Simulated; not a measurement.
# As2Mn2O, PBE: a self-consistent calculation at fixed positions

Program: an electronic-structure code (development build), plane waves with its own PAW datasets. The cell is a known structure type with other elements put in, then strained and with its atoms displaced. It was generated, and needn't be a real material.

## Input

Lengths are in Å, energies in eV and positions fractional. Keys for the starting density, mixing and convergence are left out.

```yaml
crystal:
  lattice:
    - [1.954511, 3.397742, 0.001753]
    - [-1.965977, 3.404362, -0.002411]
    - [0.006862, -0.000627, 6.430462]
  atoms:
    - { symbol: As, position: [0.347331, 0.346627, 0.249665] }
    - { symbol: As, position: [0.665485, 0.63032, 0.735538] }
    - { symbol: Mn, position: [0.349187, 0.328961, 0.629813] }
    - { symbol: Mn, position: [0.677187, 0.641418, 0.383083] }
    - { symbol: O, position: [0.047876, 0.011588, 0.996336] }
kpoints:
  mp_grid: { grid: [5, 5, 3], shift: [0.5, 0.5, 0.0] }
magnetization:
  spin_polarized: false
scf:
  occupations: { method: fermi_dirac, width: 0.1305 }
  lower_state_search: "off"
hamiltonian:
  pseudopotentials: { kind: paw }
  xc: pbe
basis:
  ecutwfc: 420
```

## Result

- Free energy: -18071.9719 eV per cell, -3614.3944 eV per atom (its zero depends on the PAW datasets)
- Energy extrapolated to zero smearing: -18071.7236 eV per cell
- Valence electrons: 66
- k-points at the start of the run: 38
- Spin: not polarised

Electrons near each atom are the smooth valence density's integral over a sphere (radii in Å: As 1.40, Mn 1.40, O 0.95). The spheres may overlap, only waves up to 11 Å⁻¹ are summed, and the values aren't ionic charges.

| Atom | Electrons |
|---|---|
| As 1 | 14.10 |
| As 2 | 14.32 |
| Mn 3 | 14.72 |
| Mn 4 | 14.73 |
| O 5 | 5.28 |

Long-wave Fourier components of the smooth valence density, as its integral over the cell times exp(-iG·r), in electrons:

| h k l | d, Å | Re | Im |
|---|---|---|---|
| 0 0 1 | 6.431 | -15.1 | 0.86 |
| 0 1 0 | 3.402 | -21.2 | -2.45 |
| 1 1 0 | 3.401 | -11.8 | -2.05 |
| 1 0 0 | 3.392 | -18.5 | 0.05 |
| 0 0 2 | 3.215 | -15.5 | -1.78 |
| 0 1 -1 | 3.009 | 16.9 | -0.48 |
| 1 1 -1 | 3.007 | 4.83 | -0.46 |
| 1 1 1 | 3.006 | 16.6 | 0.22 |
| 0 1 1 | 3.004 | 9.88 | -0.93 |
| 1 0 1 | 3.002 | 7.89 | -3.79 |
| 1 0 -1 | 2.998 | 16.8 | -2.68 |
| 0 1 -2 | 2.339 | 26.6 | 1.82 |
| 1 1 -2 | 2.337 | -5.91 | -3.30 |
| 1 1 2 | 2.336 | 22.3 | -1.78 |

This state isn't known to be the ground state.
